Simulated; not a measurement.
# SrF6Cr, r2SCAN with spin-orbit coupling: a self-consistent calculation at fixed positions

Program: an electronic-structure code (development build), plane waves with its own PAW datasets. The cell is strained, with displaced atoms. It was generated, and needn't be a real material.

## Input

Lengths are in Å, energies in eV and positions fractional. Keys for the starting density, mixing and convergence are left out.

```yaml
crystal:
  lattice:
    - [3.552546, 2.026134, 2.298668]
    - [-3.574923, 2.028022, 2.331744]
    - [-0.009554, -4.120101, 2.374363]
  atoms:
    - { symbol: Sr, position: [0.489755, 0.498767, 0.502899] }
    - { symbol: F, position: [0.259216, 0.912856, 0.255296] }
    - { symbol: F, position: [0.252252, 0.26154, 0.888236] }
    - { symbol: F, position: [0.87961, 0.253688, 0.265979] }
    - { symbol: F, position: [0.735651, 0.121621, 0.749656] }
    - { symbol: F, position: [0.103237, 0.755408, 0.73904] }
    - { symbol: F, position: [0.727298, 0.743158, 0.107911] }
    - { symbol: Cr, position: [0.008979, 0.020703, 0.015525], spin: 3, spin_axis: [-0.00201, -0.86642, 0.49931] }
kpoints:
  mp_grid: { grid: [4, 4, 4], shift: [0.0, 0.0, 0.5] }
magnetization:
  noncollinear: true
  spin_orbit: true
scf:
  occupations: { method: cold, width: 0.1072 }
hamiltonian:
  pseudopotentials: { kind: paw_fr }
  xc: r2scan
basis:
  ecutwfc: 500
```

## Result

- Free energy: -11799.3901 eV per cell, -1474.9238 eV per atom (its zero depends on the PAW datasets)
- Energy extrapolated to zero smearing: -11799.3901 eV per cell
- Valence electrons: 66
- k-points at the start of the run: 64
- Spin: spinor wavefunctions
- Total spin moment of the cell: about (0.0, -1.7, 1.0) μB

Electrons near each atom are the smooth valence density's integral over a sphere (radii in Å: Sr 1.40, F 0.96, Cr 1.40). The spheres may overlap, only waves up to 11 Å⁻¹ are summed, and the values aren't ionic charges. The spin moments are the program's own, under a smooth weight round each atom that overlaps its neighbours', so an atom can show some of a neighbour's spin and they needn't add up to the total.

| Atom | Electrons | Spin moment (x, y, z), μB |
|---|---|---|
| Sr 1 | 7.89 | 0.00, 0.00, 0.00 |
| F 2 | 6.80 | 0.00, -0.18, 0.10 |
| F 3 | 6.81 | 0.00, -0.18, 0.11 |
| F 4 | 6.79 | 0.00, -0.20, 0.11 |
| F 5 | 6.76 | 0.00, -0.10, 0.06 |
| F 6 | 6.76 | 0.00, -0.14, 0.08 |
| F 7 | 6.75 | 0.00, -0.10, 0.06 |
| Cr 8 | 16.08 | 0.00, -1.51, 0.87 |

Long-wave Fourier components of the smooth valence density, as its integral over the cell times exp(-iG·r), in electrons:

| h k l | d, Å | Re | Im |
|---|---|---|---|
| 0 0 1 | 4.664 | 13.0 | -0.77 |
| 0 1 0 | 4.625 | 13.8 | -2.54 |
| 1 0 0 | 4.588 | 12.3 | -0.53 |
| 1 -1 0 | 3.564 | 11.8 | 0.37 |
| 0 1 -1 | 3.553 | 11.8 | 0.57 |
| 1 0 -1 | 3.551 | 10.6 | 0.23 |
| 0 1 1 | 3.068 | 15.7 | -2.43 |
| 1 0 1 | 3.047 | 15.5 | -0.45 |
| 1 1 0 | 3.018 | 15.9 | -2.25 |
| 1 -1 -1 | 2.839 | 12.8 | 2.16 |
| 1 -1 1 | 2.824 | 13.7 | 0.04 |
| 1 1 -1 | 2.795 | 13.4 | -1.86 |
| 1 1 1 | 2.334 | -19.3 | -2.02 |
| 0 0 2 | 2.332 | -5.99 | -0.97 |

This state isn't known to be the ground state.
